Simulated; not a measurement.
# O8Mn2Ba2, r2SCAN with spin-orbit coupling: a self-consistent calculation at fixed positions

Program: an electronic-structure code (development build), plane waves with its own PAW datasets. The cell is a known structure type with other elements put in, then strained and with its atoms displaced. It was generated, and needn't be a real material.

## Input

Lengths are in Å, energies in eV and positions fractional. Keys for the starting density, mixing and convergence are left out.

```yaml
crystal:
  lattice:
    - [-5.730035, -0.020664, -0.048761]
    - [0.035438, 0.083586, 4.080406]
    - [0.044059, 7.287287, 2.186805]
  atoms:
    - { symbol: O, position: [0.001272, 0.080421, 0.832068] }
    - { symbol: O, position: [0.490214, 0.932486, 0.144298] }
    - { symbol: O, position: [0.267449, 0.680261, 0.660577] }
    - { symbol: O, position: [0.76933, 0.323181, 0.33781] }
    - { symbol: Mn, position: [0.994969, 0.604408, 0.816238] }
    - { symbol: Mn, position: [0.496145, 0.408716, 0.179124] }
    - { symbol: Ba, position: [0.534507, 0.176754, 0.689468] }
    - { symbol: Ba, position: [0.04645, 0.868723, 0.298035] }
    - { symbol: O, position: [0.796366, 0.696581, 0.596391] }
    - { symbol: O, position: [0.312309, 0.29867, 0.390733] }
    - { symbol: O, position: [0.171644, 0.470964, 0.062276] }
    - { symbol: O, position: [0.648841, 0.525459, 0.941395] }
kpoints:
  mp_grid: { grid: [3, 5, 3], shift: [0.0, 0.0, 0.0] }
magnetization:
  noncollinear: true
  spin_orbit: true
scf:
  occupations: { method: gaussian, width: 0.1278 }
hamiltonian:
  pseudopotentials: { kind: paw_fr }
  xc: r2scan
basis:
  ecutwfc: 500
```

## Result

- Free energy: -24252.2126 eV per cell, -2021.0177 eV per atom (its zero depends on the PAW datasets)
- Energy extrapolated to zero smearing: -24252.1697 eV per cell
- Valence electrons: 98
- k-points at the start of the run: 23
- Spin: spinor wavefunctions, with every site's spin moment under 0.01 μB

Electrons near each atom are the smooth valence density's integral over a sphere (radii in Å: O 0.95, Mn 1.40, Ba 1.40). The spheres may overlap, only waves up to 11 Å⁻¹ are summed, and the values aren't ionic charges.

| Atom | Electrons |
|---|---|
| O 1 | 5.50 |
| O 2 | 5.49 |
| O 3 | 5.52 |
| O 4 | 5.51 |
| Mn 5 | 14.75 |
| Mn 6 | 15.10 |
| Ba 7 | 7.43 |
| Ba 8 | 7.41 |
| O 9 | 5.53 |
| O 10 | 5.58 |
| O 11 | 5.54 |
| O 12 | 5.52 |

Long-wave Fourier components of the smooth valence density, as the integral over the cell of the density times exp(-iG·r), in electrons:

| h k l | d, Å | Re | Im |
|---|---|---|---|
| 0 0 1 | 7.241 | 7.89 | -0.09 |
| 1 0 0 | 5.729 | -1.28 | -1.06 |
| 1 0 -1 | 4.508 | 3.17 | -20.0 |
| 1 0 1 | 4.478 | -4.87 | 18.3 |
| 0 1 1 | 3.967 | -23.9 | 0.08 |
| 0 1 0 | 3.884 | -21.6 | -0.51 |
| 0 0 2 | 3.620 | -20.0 | -1.55 |
| 1 -1 -1 | 3.290 | -0.96 | 13.8 |
| 1 -1 0 | 3.236 | 1.77 | -16.0 |
| 1 1 1 | 3.234 | 0.38 | -12.6 |
| 1 1 0 | 3.194 | 1.74 | 14.6 |
| 0 1 2 | 3.179 | 4.51 | 1.32 |
| 1 0 -2 | 3.070 | 2.31 | -22.0 |
| 0 1 -1 | 3.054 | 6.87 | 0.40 |

A later search on this cell and these settings reached a state 218 meV per atom lower, so the state above isn't the ground state.
